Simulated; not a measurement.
# O4Ag4Rb4, LDA: a self-consistent calculation at fixed positions

Program: an electronic-structure code (development build), plane waves with its own PAW datasets. The cell is a slab in vacuum. It was generated, and needn't be a real material.

## Input

Lengths are in Å, energies in eV and positions fractional. Keys for the starting density, mixing and convergence are left out.

```yaml
crystal:
  lattice:
    - [5.761254, 0.0, 0.0]
    - [-2.885955, -7.109541, 0.0]
    - [0.0, 0.0, 19.915958]
  atoms:
    - { symbol: O, position: [0.634543, 0.776288, 0.278787] }
    - { symbol: O, position: [0.357807, 0.224545, 0.274994] }
    - { symbol: O, position: [0.348854, 0.199567, 0.077395] }
    - { symbol: O, position: [0.64888, 0.77691, 0.08003] }
    - { symbol: Ag, position: [0.358554, 0.210715, 0.180085] }
    - { symbol: Ag, position: [0.513992, 0.495862, 0.072128] }
    - { symbol: Ag, position: [0.635952, 0.798757, 0.173777] }
    - { symbol: Ag, position: [0.496622, 0.490547, 0.280719] }
    - { symbol: Rb, position: [0.848017, 0.188781, 0.065773] }
    - { symbol: Rb, position: [0.146447, 0.808231, 0.070139] }
    - { symbol: Rb, position: [0.182699, 0.82303, 0.285635] }
    - { symbol: Rb, position: [0.815959, 0.192315, 0.292129] }
kpoints:
  mp_grid: { grid: [4, 3, 1], shift: [0.0, 0.5, 0.0] }
magnetization:
  spin_polarized: false
scf:
  occupations: { method: cold, width: 0.0216 }
  lower_state_search: "off"
hamiltonian:
  pseudopotentials: { kind: paw }
  xc: lda
basis:
  ecutwfc: 420
```

## Result

- Free energy: -44733.5044 eV per cell, -3727.7920 eV per atom (its zero depends on the PAW datasets)
- Energy extrapolated to zero smearing: -44733.5044 eV per cell
- Valence electrons: 136
- k-points at the start of the run: 7
- Spin: not polarised

Electrons near each atom are the smooth valence density's integral over a sphere (radii in Å: O 0.95, Ag 1.40, Rb 1.40). The spheres may overlap, only waves up to 11 Å⁻¹ are summed, and the values aren't ionic charges.

| Atom | Electrons |
|---|---|
| O 1 | 5.54 |
| O 2 | 5.68 |
| O 3 | 5.53 |
| O 4 | 5.63 |
| Ag 5 | 18.43 |
| Ag 6 | 18.19 |
| Ag 7 | 18.40 |
| Ag 8 | 18.42 |
| Rb 9 | 7.46 |
| Rb 10 | 7.46 |
| Rb 11 | 7.46 |
| Rb 12 | 7.46 |

Long-wave Fourier components of the smooth valence density, as the integral over the cell of the density times exp(-iG·r), in electrons:

| h k l | d, Å | Re | Im |
|---|---|---|---|
| 0 0 1 | 19.916 | 50.3 | -102 |
| 0 0 2 | 9.958 | -36.2 | -47.2 |
| 0 1 0 | 7.109 | -9.10 | -1.78 |
| 0 1 1 | 6.696 | -3.87 | 5.36 |
| 0 1 -1 | 6.696 | -0.73 | -4.32 |
| 0 0 3 | 6.639 | 0.04 | -0.42 |
| 0 1 2 | 5.786 | -0.82 | -1.89 |
| 0 1 -2 | 5.786 | -3.65 | 5.07 |
| 1 -1 0 | 5.341 | 50.0 | -2.47 |
| 1 0 0 | 5.338 | -55.0 | 0.67 |
| 1 -1 1 | 5.159 | 18.9 | -40.1 |
| 1 -1 -1 | 5.159 | 22.0 | 37.3 |
| 1 0 1 | 5.156 | -20.2 | 45.3 |
| 1 0 -1 | 5.156 | -19.2 | -42.5 |

This state isn't known to be the ground state.
